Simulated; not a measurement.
# CuRbO2, B3LYP: a self-consistent calculation at fixed positions

Program: an electronic-structure code (development build), plane waves with its own PAW datasets. The cell is a known structure type with other elements put in, then strained and with its atoms displaced. It was generated, and needn't be a real material.

## Input

Lengths are in Å, energies in eV and positions fractional. Keys for the starting density, mixing and convergence are left out.

```yaml
crystal:
  lattice:
    - [3.312877, -0.012719, -0.00364]
    - [-1.667454, 2.945975, -0.099553]
    - [0.00097, -2.164694, 6.12408]
  atoms:
    - { symbol: Cu, position: [0.551817, 0.041946, 0.496768], spin: 1.0 }
    - { symbol: Rb, position: [0.010084, 0.055101, 0.001759] }
    - { symbol: O, position: [0.214295, 0.446801, 0.669513] }
    - { symbol: O, position: [0.736681, 0.533272, 0.315679] }
kpoints:
  mp_grid: { grid: [6, 7, 3], shift: [0, 0, 0] }
magnetization:
  spin_polarized: true
scf:
  occupations: { method: fermi_dirac }
hamiltonian:
  pseudopotentials: { kind: paw }
  xc: b3lyp
basis:
  ecutwfc: 420
```

## Result

- Free energy: -11047.1143 eV per cell, -2761.7786 eV per atom (its zero depends on the PAW datasets)
- Energy extrapolated to zero smearing: -11047.1142 eV per cell
- Valence electrons: 40
- k-points at the start of the run: 64
- Spin: collinear
- Total spin moment of the cell: about 2.0 μB

Electrons near each atom are the smooth valence density's integral over a sphere (radii in Å: Cu 1.40, Rb 1.40, O 0.95). The spheres may overlap, only waves up to 11 Å⁻¹ are summed, and the values aren't ionic charges. The spin moments are the program's own, from other spheres that don't overlap.

| Atom | Electrons | Spin moment, μB |
|---|---|---|
| Cu 1 | 18.27 | 0.84 |
| Rb 2 | 7.57 | 0.01 |
| O 3 | 5.53 | 0.56 |
| O 4 | 5.53 | 0.58 |

Long-wave Fourier components of the smooth valence density, as the integral over the cell of the density times exp(-iG·r), in electrons:

| h k l | d, Å | Re | Im |
|---|---|---|---|
| 0 0 1 | 6.046 | -15.4 | -0.66 |
| 0 0 2 | 3.023 | 13.1 | -0.01 |
| 0 1 -1 | 2.929 | -8.15 | 2.66 |
| 1 -1 0 | 2.844 | -8.56 | 2.11 |
| 1 0 0 | 2.825 | -8.81 | 4.30 |
| 1 -1 1 | 2.783 | 9.34 | -0.70 |
| 1 0 -1 | 2.770 | 8.95 | -5.75 |
| 0 1 0 | 2.738 | 8.68 | -5.36 |
| 0 1 -2 | 2.544 | 22.1 | -5.20 |
| 1 -1 -1 | 2.406 | 21.6 | 0.06 |
| 1 0 1 | 2.390 | 21.4 | -2.77 |
| 1 -1 2 | 2.298 | -5.41 | 1.82 |
| 1 0 -2 | 2.293 | -3.76 | 4.71 |
| 0 1 1 | 2.209 | -5.12 | 2.60 |

This state isn't known to be the ground state.
